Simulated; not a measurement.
# Pb6K2MnAu2EuSi2, BLYP: a self-consistent calculation at fixed positions

Program: an electronic-structure code (development build), plane waves with its own PAW datasets. The cell is a stack of two films. It was generated, and needn't be a real material.

## Input

Lengths are in Å, energies in eV and positions fractional. Keys for the starting density, mixing and convergence are left out.

```yaml
crystal:
  lattice:
    - [6.635983, -0.016068, -0.018941]
    - [3.180686, 5.785422, -0.019045]
    - [-0.029023, -0.01736, 10.070502]
  atoms:
    - { symbol: Pb, position: [0.60861, 0.173471, 0.506526] }
    - { symbol: Pb, position: [0.42022, 0.49287, 0.18355] }
    - { symbol: Pb, position: [0.963061, 0.499548, 0.177046] }
    - { symbol: Pb, position: [0.127529, 0.185673, 0.505374] }
    - { symbol: Pb, position: [0.154573, 0.636576, 0.504132] }
    - { symbol: Pb, position: [0.468399, 0.997813, 0.183664] }
    - { symbol: K, position: [0.628683, 0.649296, 0.49978] }
    - { symbol: K, position: [0.961348, 0.974096, 0.165582] }
    - { symbol: Mn, position: [0.283397, 0.339798, 0.359211] }
    - { symbol: Au, position: [0.678905, 0.396655, 0.793062] }
    - { symbol: Au, position: [0.15892, 0.890603, 0.768174] }
    - { symbol: Eu, position: [0.669082, 0.889979, 0.915322] }
    - { symbol: Si, position: [0.040524, 0.294953, 0.896698] }
    - { symbol: Si, position: [0.294719, 0.49668, 0.906655] }
kpoints:
  mp_grid: { grid: [3, 3, 2], shift: [0.0, 0.5, 0.0] }
magnetization:
  spin_polarized: false
scf:
  occupations: { method: gaussian, width: 0.0194 }
  lower_state_search: "off"
hamiltonian:
  pseudopotentials: { kind: paw }
  xc: blyp
basis:
  ecutwfc: 420
```

## Result

- Free energy: -115007.8551 eV per cell, -8214.8468 eV per atom (its zero depends on the PAW datasets)
- Energy extrapolated to zero smearing: -115007.8523 eV per cell
- Valence electrons: 180
- k-points at the start of the run: 10
- Spin: not polarised

Electrons near each atom are the smooth valence density's integral over a sphere (radii in Å: Pb 1.40, K 1.40, Mn 1.40, Au 1.40, Eu 1.40, Si 1.40). The spheres may overlap, only waves up to 11 Å⁻¹ are summed, and the values aren't ionic charges.

| Atom | Electrons |
|---|---|
| Pb 1 | 12.19 |
| Pb 2 | 12.22 |
| Pb 3 | 12.16 |
| Pb 4 | 12.22 |
| Pb 5 | 12.28 |
| Pb 6 | 12.20 |
| K 7 | 7.92 |
| K 8 | 7.94 |
| Mn 9 | 15.53 |
| Au 10 | 17.86 |
| Au 11 | 17.73 |
| Eu 12 | 14.71 |
| Si 13 | 3.16 |
| Si 14 | 3.07 |

Long-wave Fourier components of the smooth valence density, as its integral over the cell times exp(-iG·r), in electrons:

| h k l | d, Å | Re | Im |
|---|---|---|---|
| 0 0 1 | 10.070 | -9.69 | -5.09 |
| 1 0 0 | 5.823 | -8.42 | -12.1 |
| 0 1 0 | 5.793 | -6.76 | -10.2 |
| 1 1 0 | 5.693 | 0.65 | 10.5 |
| 1 0 -1 | 5.048 | 13.5 | 16.5 |
| 0 0 2 | 5.035 | -8.57 | 7.89 |
| 1 0 1 | 5.034 | -21.3 | 26.9 |
| 0 1 -1 | 5.029 | 20.0 | 4.39 |
| 0 1 1 | 5.014 | -1.80 | 29.9 |
| 1 1 -1 | 4.970 | -20.5 | -40.9 |
| 1 1 1 | 4.942 | 17.7 | 27.8 |
| 1 0 -2 | 3.815 | 0.40 | 12.3 |
| 0 1 -2 | 3.807 | -2.50 | 0.79 |
| 1 0 2 | 3.802 | -1.68 | -1.96 |

This state isn't known to be the ground state.
